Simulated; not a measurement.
# CH4, PBE: a self-consistent calculation at fixed positions

Program: an electronic-structure code (development build), plane waves with its own PAW datasets. The system is an isolated atom, molecule or cluster in a periodic box.

## Input

Lengths are in Å, energies in eV and positions fractional. Keys for the starting density, mixing and convergence are left out.

```yaml
crystal:
  lattice:
    - [9.107644, 0.0, 0.0]
    - [0.0, 9.387019, 0.0]
    - [0.0, 0.0, 9.189879]
  atoms:
    - { symbol: C, position: [0.514153122, 0.507414905, 0.475959347] }
    - { symbol: H, position: [0.577727857, 0.590563906, 0.418219282] }
    - { symbol: H, position: [0.525344564, 0.409436094, 0.422677728] }
    - { symbol: H, position: [0.578004548, 0.487004249, 0.581780718] }
    - { symbol: H, position: [0.421995452, 0.55107755, 0.498201527] }
kpoints:
  mp_grid: { grid: [1, 1, 1], shift: [0.0, 0.0, 0.0] }
magnetization:
  spin_polarized: false
scf:
  occupations: { method: fermi_dirac }
  lower_state_search: "off"
hamiltonian:
  pseudopotentials: { kind: paw }
  xc: pbe
basis:
  ecutwfc: 420
```

## Result

- Free energy: -315.0991 eV per cell, -63.0198 eV per atom (its zero depends on the PAW datasets)
- Energy extrapolated to zero smearing: -315.0991 eV per cell
- Valence electrons: 8
- k-points at the start of the run: 1
- Spin: not polarised

Electrons near each atom are the smooth valence density's integral over a sphere (radii in Å: C 1.06, H 0.66). The spheres may overlap, only waves up to 11 Å⁻¹ are summed, and the values aren't ionic charges.

| Atom | Electrons |
|---|---|
| C 1 | 4.72 |
| H 2 | 0.85 |
| H 3 | 0.92 |
| H 4 | 0.81 |
| H 5 | 1.06 |

Long-wave Fourier components of the smooth valence density, as its integral over the cell times exp(-iG·r), in electrons:

| h k l | d, Å | Re | Im |
|---|---|---|---|
| 0 1 0 | 9.387 | -7.28 | 0.40 |
| 0 0 1 | 9.190 | -7.20 | -1.02 |
| 1 0 0 | 9.108 | -7.24 | 0.93 |
| 0 1 1 | 6.567 | 6.64 | 0.48 |
| 0 1 -1 | 6.567 | 6.49 | -1.23 |
| 1 1 0 | 6.537 | 6.58 | -1.13 |
| 1 -1 0 | 6.537 | 6.61 | -0.51 |
| 1 0 1 | 6.469 | 6.63 | 0.20 |
| 1 0 -1 | 6.469 | 6.42 | -1.72 |
| 1 1 1 | 5.327 | -6.07 | 0.25 |
| 1 1 -1 | 5.327 | -5.85 | 1.69 |
| 1 -1 1 | 5.327 | -5.98 | -0.51 |
| 1 -1 -1 | 5.327 | -5.95 | 1.26 |
| 0 2 0 | 4.694 | 5.49 | -0.66 |

This state isn't known to be the ground state.
